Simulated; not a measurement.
# Ho4As4, a composed functional +U: a self-consistent calculation at fixed positions

Program: an electronic-structure code (development build), plane waves with its own PAW datasets. The cell is a known structure type with other elements put in, at an estimated volume. It was generated, and needn't be a real material.

## Input

Lengths are in Å, energies in eV and positions fractional. Keys for the starting density, mixing and convergence are left out.

```yaml
crystal:
  lattice:
    - [6.051634, 0.0, 0.0]
    - [0.0, 6.717741, 0.0]
    - [0.0, 0.0, 3.993779]
  atoms:
    - { symbol: Ho, position: [0.002, 0.2002, 0.25] }
    - { symbol: Ho, position: [0.998, 0.7998, 0.75] }
    - { symbol: Ho, position: [0.502, 0.2998, 0.25] }
    - { symbol: Ho, position: [0.498, 0.7002, 0.75] }
    - { symbol: As, position: [0.1996, 0.5867, 0.25] }
    - { symbol: As, position: [0.8004, 0.4133, 0.75] }
    - { symbol: As, position: [0.6996, 0.9133, 0.25] }
    - { symbol: As, position: [0.3004, 0.0867, 0.75] }
kpoints:
  mp_grid: { grid: [3, 3, 5], shift: [0.5, 0.0, 0.5] }
magnetization:
  spin_polarized: false
scf:
  occupations: { method: fermi_dirac }
hamiltonian:
  pseudopotentials: { kind: paw }
  xc: { exchange: b88, correlation: none }
  hubbard:
    projectors: all-electron-ortho-atomic
    sites: [{ species: As, l: p, u_eff: 6.71 }]
basis:
  ecutwfc: 420
```

## Result

- Free energy: -64242.7265 eV per cell, -8030.3408 eV per atom (its zero depends on the PAW datasets)
- Energy extrapolated to zero smearing: -64241.5793 eV per cell
- Valence electrons: 144
- k-points at the start of the run: 12
- Spin: not polarised

Electrons near each atom are the smooth valence density's integral over a sphere (radii in Å: Ho 1.40, As 1.40). The spheres may overlap, only waves up to 11 Å⁻¹ are summed, and the values aren't ionic charges.

| Atom | Electrons |
|---|---|
| Ho 1 | 19.18 |
| Ho 2 | 19.18 |
| Ho 3 | 19.18 |
| Ho 4 | 19.18 |
| As 5 | 14.52 |
| As 6 | 14.52 |
| As 7 | 14.52 |
| As 8 | 14.52 |

Eigenvalues of the Hubbard occupation matrices (for one spin):

- As 5 4p: 0.58 0.64 0.66
- As 6 4p: 0.58 0.64 0.66
- As 7 4p: 0.58 0.64 0.66
- As 8 4p: 0.58 0.64 0.66

Long-wave Fourier components of the smooth valence density, as its integral over the cell times exp(-iG·r), in electrons:

| h k l | d, Å | Re | Im |
|---|---|---|---|
| 1 1 0 | 4.496 | 7.32 | 0.00 |
| 1 -1 0 | 4.496 | 7.32 | 0.00 |
| 0 1 1 | 3.433 | -33.2 | 0.00 |
| 0 1 -1 | 3.433 | 33.2 | 0.00 |
| 0 2 0 | 3.359 | -27.0 | 0.00 |
| 2 0 0 | 3.026 | 21.3 | 0.00 |
| 1 1 1 | 2.986 | 32.9 | 0.00 |
| 1 1 -1 | 2.986 | -32.9 | 0.00 |
| 1 -1 1 | 2.986 | 32.9 | 0.00 |
| 1 -1 -1 | 2.986 | -32.9 | 0.00 |
| 1 2 0 | 2.937 | -34.2 | 0.00 |
| 1 -2 0 | 2.937 | 34.2 | 0.00 |
| 2 1 0 | 2.759 | 10.6 | 0.00 |
| 2 -1 0 | 2.759 | -10.6 | 0.00 |

This state isn't known to be the ground state.
